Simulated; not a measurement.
# TaRh3, a composed functional: a self-consistent calculation at fixed positions

Program: an electronic-structure code (development build), plane waves with its own PAW datasets. The cell is a known structure type with other elements put in, at an estimated volume. It was generated, and needn't be a real material.

## Input

Lengths are in Å, energies in eV and positions fractional. Keys for the starting density, mixing and convergence are left out.

```yaml
crystal:
  lattice:
    - [3.883866, 0.0, 0.0]
    - [0.0, 3.883866, 0.0]
    - [0.0, 0.0, 3.883866]
  atoms:
    - { symbol: Ta, position: [0.0, 0.0, 0.0] }
    - { symbol: Rh, position: [0.0, 0.5, 0.5] }
    - { symbol: Rh, position: [0.5, 0.0, 0.5] }
    - { symbol: Rh, position: [0.5, 0.5, 0.0] }
kpoints:
  mp_grid: { grid: [5, 5, 5], shift: [0.5, 0.5, 0.5] }
magnetization:
  spin_polarized: false
scf:
  occupations: { method: fermi_dirac }
  lower_state_search: "off"
hamiltonian:
  pseudopotentials: { kind: paw }
  xc:
    exchange: { pbe: { weight: 1.0, kappa: 0.486, mu: 0.1074 } }
    correlation: pbe
basis:
  ecutwfc: 420
```

## Result

- Free energy: -28711.9018 eV per cell, -7177.9755 eV per atom (its zero depends on the PAW datasets)
- Energy extrapolated to zero smearing: -28711.8605 eV per cell
- Valence electrons: 64
- k-points at the start of the run: 10
- Spin: not polarised

Electrons near each atom are the smooth valence density's integral over a sphere (radii in Å: Ta 1.40, Rh 1.40). The spheres may overlap, only waves up to 11 Å⁻¹ are summed, and the values aren't ionic charges.

| Atom | Electrons |
|---|---|
| Ta 1 | 11.27 |
| Rh 2 | 16.47 |
| Rh 3 | 16.47 |
| Rh 4 | 16.47 |

Long-wave Fourier components of the smooth valence density, as its integral over the cell times exp(-iG·r), in electrons:

| h k l | d, Å | Re | Im |
|---|---|---|---|
| 0 0 1 | 3.884 | -4.37 | 0.00 |
| 0 1 0 | 3.884 | -4.37 | 0.00 |
| 1 0 0 | 3.884 | -4.37 | 0.00 |
| 0 1 1 | 2.746 | -4.03 | 0.00 |
| 0 1 -1 | 2.746 | -4.03 | 0.00 |
| 1 0 1 | 2.746 | -4.03 | 0.00 |
| 1 0 -1 | 2.746 | -4.03 | 0.00 |
| 1 1 0 | 2.746 | -4.03 | 0.00 |
| 1 -1 0 | 2.746 | -4.03 | 0.00 |
| 1 1 1 | 2.242 | 27.5 | 0.00 |
| 1 1 -1 | 2.242 | 27.5 | 0.00 |
| 1 -1 1 | 2.242 | 27.5 | 0.00 |
| 1 -1 -1 | 2.242 | 27.5 | 0.00 |
| 0 0 2 | 1.942 | 22.1 | 0.00 |

This state isn't known to be the ground state.
